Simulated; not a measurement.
# IrO6Ba2Sr, a composed functional: a self-consistent calculation at fixed positions

Program: an electronic-structure code (development build), plane waves with its own PAW datasets. The cell is strained, with displaced atoms. It was generated, and needn't be a real material.

## Input

Lengths are in Å, energies in eV and positions fractional. Keys for the starting density, mixing and convergence are left out.

```yaml
crystal:
  lattice:
    - [5.997103, -0.073092, -0.004044]
    - [2.891331, 5.102092, -0.127106]
    - [2.930619, 1.541897, 4.968547]
  atoms:
    - { symbol: Ir, position: [0.47444, 0.474638, 0.522788] }
    - { symbol: O, position: [0.722659, 0.731877, 0.277713] }
    - { symbol: O, position: [0.273074, 0.721227, 0.708273] }
    - { symbol: O, position: [0.729034, 0.241885, 0.74665] }
    - { symbol: O, position: [0.288827, 0.288786, 0.737798] }
    - { symbol: O, position: [0.261495, 0.731893, 0.271227] }
    - { symbol: O, position: [0.716761, 0.266671, 0.265442] }
    - { symbol: Ba, position: [0.280721, 0.218212, 0.247052] }
    - { symbol: Ba, position: [0.737072, 0.746372, 0.748513] }
    - { symbol: Sr, position: [0.999936, 0.966488, 0.024985] }
kpoints:
  mp_grid: { grid: [4, 4, 4], shift: [0.0, 0.5, 0.0] }
magnetization:
  spin_polarized: false
scf:
  occupations: { method: fermi_dirac, width: 0.0726 }
  lower_state_search: "off"
hamiltonian:
  pseudopotentials: { kind: paw }
  xc: { exchange: rpbe, correlation: pbe }
basis:
  ecutwfc: 420
```

## Result

- Free energy: -30835.6320 eV per cell, -3083.5632 eV per atom (its zero depends on the PAW datasets)
- Energy extrapolated to zero smearing: -30835.5592 eV per cell
- Valence electrons: 83
- k-points at the start of the run: 32
- Spin: not polarised

Electrons near each atom are the smooth valence density's integral over a sphere (radii in Å: Ir 1.40, O 0.95, Ba 1.40, Sr 1.40). The spheres may overlap, only waves up to 11 Å⁻¹ are summed, and the values aren't ionic charges.

| Atom | Electrons |
|---|---|
| Ir 1 | 17.53 |
| O 2 | 5.65 |
| O 3 | 5.80 |
| O 4 | 5.62 |
| O 5 | 6.02 |
| O 6 | 5.67 |
| O 7 | 5.69 |
| Ba 8 | 7.37 |
| Ba 9 | 7.35 |
| Sr 10 | 8.47 |

Long-wave Fourier components of the smooth valence density, as its integral over the cell times exp(-iG·r), in electrons:

| h k l | d, Å | Re | Im |
|---|---|---|---|
| 0 0 1 | 5.008 | -10.3 | 0.53 |
| 0 1 0 | 4.934 | -8.87 | -0.32 |
| 1 0 0 | 4.930 | -13.1 | -1.81 |
| 1 1 1 | 4.784 | -11.3 | -1.61 |
| 1 0 1 | 4.343 | 18.4 | 0.27 |
| 1 1 0 | 4.286 | 18.6 | 7.59 |
| 0 1 1 | 4.140 | 19.1 | -2.91 |
| 0 1 -1 | 3.107 | 12.7 | 3.87 |
| 1 0 -1 | 3.028 | 12.9 | 4.27 |
| 1 -1 0 | 3.015 | 12.4 | -1.33 |
| 2 1 1 | 2.997 | 12.6 | 5.90 |
| 1 1 2 | 2.978 | 12.6 | -3.36 |
| 1 2 1 | 2.929 | 12.2 | 6.83 |
| 1 -1 1 | 2.631 | -5.98 | -0.34 |

This state isn't known to be the ground state.
